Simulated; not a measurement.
# TmSi2Rh2, r2SCAN: a self-consistent calculation at fixed positions

Program: an electronic-structure code (development build), plane waves with its own PAW datasets. The cell is a known structure type with other elements put in, then strained and with its atoms displaced. It was generated, and needn't be a real material.

## Input

Lengths are in Å, energies in eV and positions fractional. Keys for the starting density, mixing and convergence are left out.

```yaml
crystal:
  lattice:
    - [-0.006494, 4.151512, 0.019647]
    - [4.204704, -0.006494, 0.001525]
    - [2.097325, 2.049592, -4.88895]
  atoms:
    - { symbol: Tm, position: [0.977806, 0.014959, 0.025071] }
    - { symbol: Si, position: [0.378206, 0.333417, 0.286665] }
    - { symbol: Si, position: [0.642603, 0.642977, 0.733452] }
    - { symbol: Rh, position: [0.735185, 0.209294, 0.511151] }
    - { symbol: Rh, position: [0.262813, 0.752358, 0.496896] }
kpoints:
  mp_grid: { grid: [5, 5, 4], shift: [0.5, 0.5, 0.5] }
magnetization:
  spin_polarized: false
scf:
  occupations: { method: fermi_dirac }
  lower_state_search: standard
hamiltonian:
  pseudopotentials: { kind: paw }
  xc: r2scan
basis:
  ecutwfc: 500
```

## Result

- Free energy: -27035.5072 eV per cell, -5407.1014 eV per atom (its zero depends on the PAW datasets)
- Energy extrapolated to zero smearing: -27035.3293 eV per cell
- Valence electrons: 65
- k-points at the start of the run: 50
- Spin: not polarised

Electrons near each atom are the smooth valence density's integral over a sphere (radii in Å: Tm 1.40, Si 1.40, Rh 1.40). The spheres may overlap, only waves up to 11 Å⁻¹ are summed, and the values aren't ionic charges.

| Atom | Electrons |
|---|---|
| Tm 1 | 20.82 |
| Si 2 | 3.98 |
| Si 3 | 3.88 |
| Rh 4 | 16.70 |
| Rh 5 | 16.66 |

Long-wave Fourier components of the smooth valence density, as its integral over the cell times exp(-iG·r), in electrons:

| h k l | d, Å | Re | Im |
|---|---|---|---|
| 0 0 1 | 4.899 | -9.94 | -2.29 |
| 0 1 0 | 3.865 | 19.2 | -1.44 |
| 0 1 1 | 3.863 | 12.3 | -4.72 |
| 1 0 0 | 3.836 | 12.9 | 2.64 |
| 1 0 1 | 3.810 | 16.6 | -0.04 |
| 1 -1 0 | 2.959 | -3.89 | 5.76 |
| 1 1 1 | 2.950 | -3.23 | -4.02 |
| 0 1 -1 | 2.580 | 12.1 | 0.58 |
| 1 0 -1 | 2.579 | 17.2 | 4.26 |
| 0 1 2 | 2.579 | 15.0 | -5.70 |
| 1 0 2 | 2.555 | 15.1 | -2.69 |
| 1 -1 -1 | 2.540 | 31.3 | 3.78 |
| 1 1 0 | 2.535 | 31.5 | 2.92 |
| 1 -1 1 | 2.526 | 31.6 | -1.36 |

This state isn't known to be the ground state.
